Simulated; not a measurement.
# CmO2, a composed functional: a self-consistent calculation at fixed positions

Program: an electronic-structure code (development build), plane waves with its own PAW datasets. The cell matches entry 9009009 of the Crystallography Open Database, at 0.990 times its volume per atom.

## Input

Lengths are in Å, energies in eV and positions fractional. Keys for the starting density, mixing and convergence are left out.

```yaml
crystal:
  lattice:
    - [0.0, 2.67678, 2.67678]
    - [2.67678, 0.0, 2.67678]
    - [2.67678, 2.67678, 0.0]
  atoms:
    - { symbol: Cm, position: [0.0, 0.0, 0.0], spin: 7.0 }
    - { symbol: O, position: [0.25, 0.25, 0.25] }
    - { symbol: O, position: [0.75, 0.75, 0.75] }
kpoints:
  mp_grid: { grid: [4, 4, 4], shift: [0, 0, 0] }
magnetization:
  spin_polarized: true
scf:
  occupations: { method: fermi_dirac }
hamiltonian:
  pseudopotentials: { kind: paw }
  xc:
    exchange: hjs_pbesol
    correlation: pbesol
    exx: { coeff: 0.247, omega: 0.268 }
basis:
  ecutwfc: 420
```

## Result

The hybrid ran on the mesh above. Its free energy and density were then corrected to a 6×6×6 mesh, by adding the change that a PBEsol run showed between the two meshes.

- Free energy: -17170.0466 eV per cell, -5723.3489 eV per atom (its zero depends on the PAW datasets)
- Valence electrons: 30
- k-points at the start of the run: 8
- Spin: collinear
- Total spin moment of the cell: about 6.0 μB

Electrons near each atom are the smooth valence density's integral over a sphere (radii in Å: Cm 1.40, O 0.95). The spheres may overlap, only waves up to 11 Å⁻¹ are summed, and the values aren't ionic charges. The spin moments are the program's own, from other spheres that don't overlap.

| Atom | Electrons | Spin moment, μB |
|---|---|---|
| Cm 1 | 15.42 | 5.85 |
| O 2 | 5.73 | -0.16 |
| O 3 | 5.73 | -0.16 |

Long-wave Fourier components of the smooth valence density, as its integral over the cell times exp(-iG·r), in electrons:

| h k l | d, Å | Re | Im |
|---|---|---|---|
| 0 0 1 | 3.091 | 9.79 | 0.00 |
| 0 1 0 | 3.091 | 9.79 | 0.00 |
| 1 0 0 | 3.091 | 9.79 | 0.00 |
| 1 1 1 | 3.091 | 9.79 | 0.00 |
| 0 1 1 | 2.677 | -0.03 | 0.00 |
| 1 0 1 | 2.677 | -0.03 | 0.00 |
| 1 1 0 | 2.677 | -0.03 | 0.00 |
| 0 1 -1 | 1.893 | 10.4 | 0.00 |
| 1 0 -1 | 1.893 | 10.4 | 0.00 |
| 1 1 2 | 1.893 | 10.4 | 0.00 |
| 1 2 1 | 1.893 | 10.4 | 0.00 |
| 1 -1 0 | 1.893 | 10.4 | 0.00 |
| 2 1 1 | 1.893 | 10.4 | 0.00 |
| 0 1 2 | 1.614 | 3.30 | 0.00 |

This state isn't known to be the ground state. An open f shell has many self-consistent states, and a run often ends in a higher one.
